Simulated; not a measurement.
# Ir2Si, PBE with spin-orbit coupling: a self-consistent calculation at fixed positions

Program: an electronic-structure code (development build), plane waves with its own PAW datasets. The cell is a known structure type with other elements put in, at an estimated volume. It was generated, and needn't be a real material.

## Input

Lengths are in Å, energies in eV and positions fractional. Keys for the starting density, mixing and convergence are left out.

```yaml
crystal:
  lattice:
    - [0.0, 2.69592007, 2.69592007]
    - [2.69592007, 0.0, 2.69592007]
    - [2.69592007, 2.69592007, 0.0]
  atoms:
    - { symbol: Ir, position: [0.25, 0.25, 0.25], spin: 1, spin_axis: [0.70711, 0.70711, 0.0] }
    - { symbol: Ir, position: [0.75, 0.75, 0.75], spin: -1, spin_axis: [0.70711, 0.70711, 0.0] }
    - { symbol: Si, position: [0.0, 0.0, 0.0] }
kpoints:
  mp_grid: { grid: [6, 6, 6], shift: [0.0, 0.0, 0.0] }
magnetization:
  noncollinear: true
  spin_orbit: true
scf:
  occupations: { method: methfessel_paxton, width: 0.0106 }
hamiltonian:
  pseudopotentials: { kind: paw_fr }
  xc: pbe
basis:
  ecutwfc: 420
```

## Result

- Free energy: -24570.7362 eV per cell, -8190.2454 eV per atom (its zero depends on the PAW datasets)
- Energy extrapolated to zero smearing: -24570.7361 eV per cell
- Valence electrons: 38
- k-points at the start of the run: 75
- Spin: spinor wavefunctions, with every site's spin moment under 0.01 μB

Electrons near each atom are the smooth valence density's integral over a sphere (radii in Å: Ir 1.40, Si 1.40). The spheres may overlap, only waves up to 11 Å⁻¹ are summed, and the values aren't ionic charges.

| Atom | Electrons |
|---|---|
| Ir 1 | 16.62 |
| Ir 2 | 16.62 |
| Si 3 | 5.28 |

Long-wave Fourier components of the smooth valence density, as the integral over the cell of the density times exp(-iG·r), in electrons:

| h k l | d, Å | Re | Im |
|---|---|---|---|
| 0 0 1 | 3.113 | 1.23 | 0.00 |
| 0 1 0 | 3.113 | 1.23 | 0.00 |
| 1 0 0 | 3.113 | 1.23 | 0.00 |
| 1 1 1 | 3.113 | 1.23 | 0.00 |
| 0 1 1 | 2.696 | -16.9 | 0.00 |
| 1 0 1 | 2.696 | -16.9 | 0.00 |
| 1 1 0 | 2.696 | -16.9 | 0.00 |
| 0 1 -1 | 1.906 | 10.3 | 0.00 |
| 1 0 -1 | 1.906 | 10.3 | 0.00 |
| 1 1 2 | 1.906 | 10.3 | 0.00 |
| 1 2 1 | 1.906 | 10.3 | 0.00 |
| 1 -1 0 | 1.906 | 10.3 | 0.00 |
| 2 1 1 | 1.906 | 10.3 | 0.00 |
| 0 1 2 | 1.626 | -0.29 | 0.00 |

This state isn't known to be the ground state.
